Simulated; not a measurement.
# TeAsF6, r2SCAN: a self-consistent calculation at fixed positions

Program: an electronic-structure code (development build), plane waves with its own PAW datasets. The cell is a known structure type with other elements put in, at an estimated volume. It was generated, and needn't be a real material.

## Input

Lengths are in Å, energies in eV and positions fractional. Keys for the starting density, mixing and convergence are left out.

```yaml
crystal:
  lattice:
    - [3.635432, 2.098913, 2.399217]
    - [-3.635432, 2.098913, 2.399217]
    - [0.0, -4.197836, 2.399217]
  atoms:
    - { symbol: Te, position: [0.5, 0.50001, 0.5] }
    - { symbol: As, position: [0.0, 0.0, 0.0] }
    - { symbol: F, position: [0.2673, 0.2254, 0.9216] }
    - { symbol: F, position: [0.9216, 0.2673, 0.2254] }
    - { symbol: F, position: [0.2254, 0.9216, 0.2673] }
    - { symbol: F, position: [0.7327, 0.7746, 0.0784] }
    - { symbol: F, position: [0.0784, 0.7327, 0.7746] }
    - { symbol: F, position: [0.7746, 0.0784, 0.7327] }
kpoints:
  mp_grid: { grid: [4, 4, 4], shift: [0.0, 0.0, 0.0] }
magnetization:
  spin_polarized: false
scf:
  occupations: { method: fermi_dirac, width: 0.0186 }
  lower_state_search: "off"
hamiltonian:
  pseudopotentials: { kind: paw }
  xc: r2scan
basis:
  ecutwfc: 500
```

## Result

- Free energy: -16713.2929 eV per cell, -2089.1616 eV per atom (its zero depends on the PAW datasets)
- Energy extrapolated to zero smearing: -16713.2884 eV per cell
- Valence electrons: 73
- k-points at the start of the run: 14
- Spin: not polarised

Electrons near each atom are the smooth valence density's integral over a sphere (radii in Å: Te 1.40, As 1.40, F 0.96). The spheres may overlap, only waves up to 11 Å⁻¹ are summed, and the values aren't ionic charges.

| Atom | Electrons |
|---|---|
| Te 1 | 13.67 |
| As 2 | 18.43 |
| F 3 | 6.83 |
| F 4 | 6.83 |
| F 5 | 6.83 |
| F 6 | 6.83 |
| F 7 | 6.83 |
| F 8 | 6.83 |

Long-wave Fourier components of the smooth valence density, as its integral over the cell times exp(-iG·r), in electrons:

| h k l | d, Å | Re | Im |
|---|---|---|---|
| 0 0 1 | 4.739 | 11.5 | 0.00 |
| 0 1 0 | 4.739 | 11.5 | 0.00 |
| 1 0 0 | 4.739 | 11.5 | 0.00 |
| 0 1 -1 | 3.635 | 22.2 | 0.00 |
| 1 0 -1 | 3.635 | 22.2 | 0.00 |
| 1 -1 0 | 3.635 | 22.2 | 0.00 |
| 0 1 1 | 3.124 | 19.2 | 0.00 |
| 1 0 1 | 3.124 | 19.2 | 0.00 |
| 1 1 0 | 3.124 | 19.2 | 0.00 |
| 1 -1 1 | 2.885 | 8.95 | 0.00 |
| 1 -1 -1 | 2.885 | 8.95 | 0.00 |
| 1 1 -1 | 2.885 | 8.95 | 0.00 |
| 1 1 1 | 2.399 | -23.5 | 0.00 |
| 0 0 2 | 2.370 | 2.79 | 0.00 |

This state isn't known to be the ground state.
